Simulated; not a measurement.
# Hg2Pd6O8, a composed functional: a self-consistent calculation at fixed positions

Program: an electronic-structure code (development build), plane waves with its own PAW datasets. The cell is a known structure type with other elements put in, at an estimated volume. It was generated, and needn't be a real material.

## Input

Lengths are in Å, energies in eV and positions fractional. Keys for the starting density, mixing and convergence are left out.

```yaml
crystal:
  lattice:
    - [5.803362, 0.0, 0.0]
    - [0.0, 5.803362, 0.0]
    - [0.0, 0.0, 5.803362]
  atoms:
    - { symbol: Hg, position: [0.0, 0.0, 0.0] }
    - { symbol: Hg, position: [0.5, 0.5, 0.5] }
    - { symbol: Pd, position: [0.25, 0.0, 0.5] }
    - { symbol: Pd, position: [0.5, 0.75, 0.0] }
    - { symbol: Pd, position: [0.75, 0.0, 0.5] }
    - { symbol: Pd, position: [0.5, 0.25, 0.0] }
    - { symbol: Pd, position: [0.0, 0.5, 0.75] }
    - { symbol: Pd, position: [0.0, 0.5, 0.25] }
    - { symbol: O, position: [0.25, 0.25, 0.25] }
    - { symbol: O, position: [0.25, 0.75, 0.75] }
    - { symbol: O, position: [0.75, 0.75, 0.25] }
    - { symbol: O, position: [0.75, 0.25, 0.75] }
    - { symbol: O, position: [0.75, 0.75, 0.75] }
    - { symbol: O, position: [0.75, 0.25, 0.25] }
    - { symbol: O, position: [0.25, 0.25, 0.75] }
    - { symbol: O, position: [0.25, 0.75, 0.25] }
kpoints:
  mp_grid: { grid: [3, 3, 3], shift: [0.5, 0.5, 0.5] }
magnetization:
  spin_polarized: false
scf:
  occupations: { method: fermi_dirac }
  lower_state_search: "off"
hamiltonian:
  pseudopotentials: { kind: paw }
  xc: { exchange: r2scan, correlation: pbe }
basis:
  ecutwfc: 500
```

## Result

- Free energy: -74100.6050 eV per cell, -4631.2878 eV per atom (its zero depends on the PAW datasets)
- Energy extrapolated to zero smearing: -74100.5457 eV per cell
- Valence electrons: 196
- k-points at the start of the run: 4
- Spin: not polarised

Electrons near each atom are the smooth valence density's integral over a sphere (radii in Å: Hg 1.40, Pd 1.40, O 0.95). The spheres may overlap, only waves up to 11 Å⁻¹ are summed, and the values aren't ionic charges.

| Atom | Electrons |
|---|---|
| Hg 1 | 18.36 |
| Hg 2 | 18.36 |
| Pd 3 | 17.48 |
| Pd 4 | 17.48 |
| Pd 5 | 17.48 |
| Pd 6 | 17.48 |
| Pd 7 | 17.48 |
| Pd 8 | 17.48 |
| O 9 | 5.67 |
| O 10 | 5.67 |
| O 11 | 5.67 |
| O 12 | 5.67 |
| O 13 | 5.67 |
| O 14 | 5.67 |
| O 15 | 5.67 |
| O 16 | 5.67 |

Long-wave Fourier components of the smooth valence density, as its integral over the cell times exp(-iG·r), in electrons:

| h k l | d, Å | Re | Im |
|---|---|---|---|
| 0 1 1 | 4.104 | 2.47 | 0.00 |
| 0 1 -1 | 4.104 | 2.47 | 0.00 |
| 1 0 1 | 4.104 | 2.47 | 0.00 |
| 1 0 -1 | 4.104 | 2.47 | 0.00 |
| 1 1 0 | 4.104 | 2.47 | 0.00 |
| 1 -1 0 | 4.104 | 2.47 | 0.00 |
| 0 0 2 | 2.902 | 12.7 | 0.00 |
| 0 2 0 | 2.902 | 12.7 | 0.00 |
| 2 0 0 | 2.902 | 12.7 | 0.00 |
| 0 1 2 | 2.595 | 40.8 | 0.00 |
| 0 1 -2 | 2.595 | 40.8 | 0.00 |
| 0 2 1 | 2.595 | -40.8 | 0.00 |
| 0 2 -1 | 2.595 | -40.8 | 0.00 |
| 1 0 2 | 2.595 | -40.8 | 0.00 |

This state isn't known to be the ground state.
